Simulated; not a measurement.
# Ag4Bi2S4, r2SCAN: a self-consistent calculation at fixed positions

Program: an electronic-structure code (development build), plane waves with its own PAW datasets. The cell is a known structure type with other elements put in, then strained and with its atoms displaced. It was generated, and needn't be a real material.

## Input

Lengths are in Å, energies in eV and positions fractional. Keys for the starting density, mixing and convergence are left out.

```yaml
crystal:
  lattice:
    - [4.050284, 0.107704, 0.03692]
    - [0.213441, 8.265038, 0.120056]
    - [-1.885063, 0.042673, 6.47223]
  atoms:
    - { symbol: Ag, position: [0.67885, 0.145075, 0.434466] }
    - { symbol: Ag, position: [0.388022, 0.649014, 0.101256] }
    - { symbol: Ag, position: [0.360668, 0.858663, 0.588236] }
    - { symbol: Ag, position: [0.613596, 0.346952, 0.961504] }
    - { symbol: Bi, position: [0.040302, 0.977628, 0.999834] }
    - { symbol: Bi, position: [0.998833, 0.528704, 0.476584] }
    - { symbol: S, position: [0.186563, 0.360325, 0.221002] }
    - { symbol: S, position: [0.782059, 0.855991, 0.287942] }
    - { symbol: S, position: [0.803009, 0.626243, 0.770188] }
    - { symbol: S, position: [0.167223, 0.128361, 0.677768] }
kpoints:
  mp_grid: { grid: [5, 2, 3], shift: [0.0, 0.0, 0.5] }
magnetization:
  spin_polarized: false
scf:
  occupations: { method: gaussian, width: 0.2443 }
  lower_state_search: "off"
hamiltonian:
  pseudopotentials: { kind: paw }
  xc: r2scan
basis:
  ecutwfc: 500
```

## Result

- Free energy: -58859.6308 eV per cell, -5885.9631 eV per atom (its zero depends on the PAW datasets)
- Energy extrapolated to zero smearing: -58859.5722 eV per cell
- Valence electrons: 130
- k-points at the start of the run: 16
- Spin: not polarised

Electrons near each atom are the smooth valence density's integral over a sphere (radii in Å: Ag 1.40, Bi 1.40, S 1.32). The spheres may overlap, only waves up to 11 Å⁻¹ are summed, and the values aren't ionic charges.

| Atom | Electrons |
|---|---|
| Ag 1 | 18.17 |
| Ag 2 | 18.01 |
| Ag 3 | 18.04 |
| Ag 4 | 17.93 |
| Bi 5 | 12.69 |
| Bi 6 | 12.81 |
| S 7 | 5.38 |
| S 8 | 5.34 |
| S 9 | 5.32 |
| S 10 | 5.49 |

Long-wave Fourier components of the smooth valence density, as its integral over the cell times exp(-iG·r), in electrons:

| h k l | d, Å | Re | Im |
|---|---|---|---|
| 0 1 0 | 8.254 | 1.31 | 3.80 |
| 0 0 1 | 6.487 | -1.56 | -6.06 |
| 0 1 1 | 5.172 | -15.7 | 5.02 |
| 0 1 -1 | 5.032 | -14.2 | -7.80 |
| 0 2 0 | 4.127 | 1.00 | -1.06 |
| 1 0 0 | 3.894 | -13.4 | 0.18 |
| 1 0 -1 | 3.829 | -9.54 | -3.84 |
| 1 1 0 | 3.604 | 27.1 | -1.67 |
| 1 1 -1 | 3.529 | 16.6 | 2.35 |
| 0 2 1 | 3.528 | -13.5 | 10.6 |
| 1 -1 0 | 3.445 | -21.3 | -1.36 |
| 0 2 -1 | 3.438 | 9.57 | 8.12 |
| 1 -1 -1 | 3.421 | 17.1 | -6.30 |
| 0 0 2 | 3.244 | 37.2 | -7.56 |

This state isn't known to be the ground state.
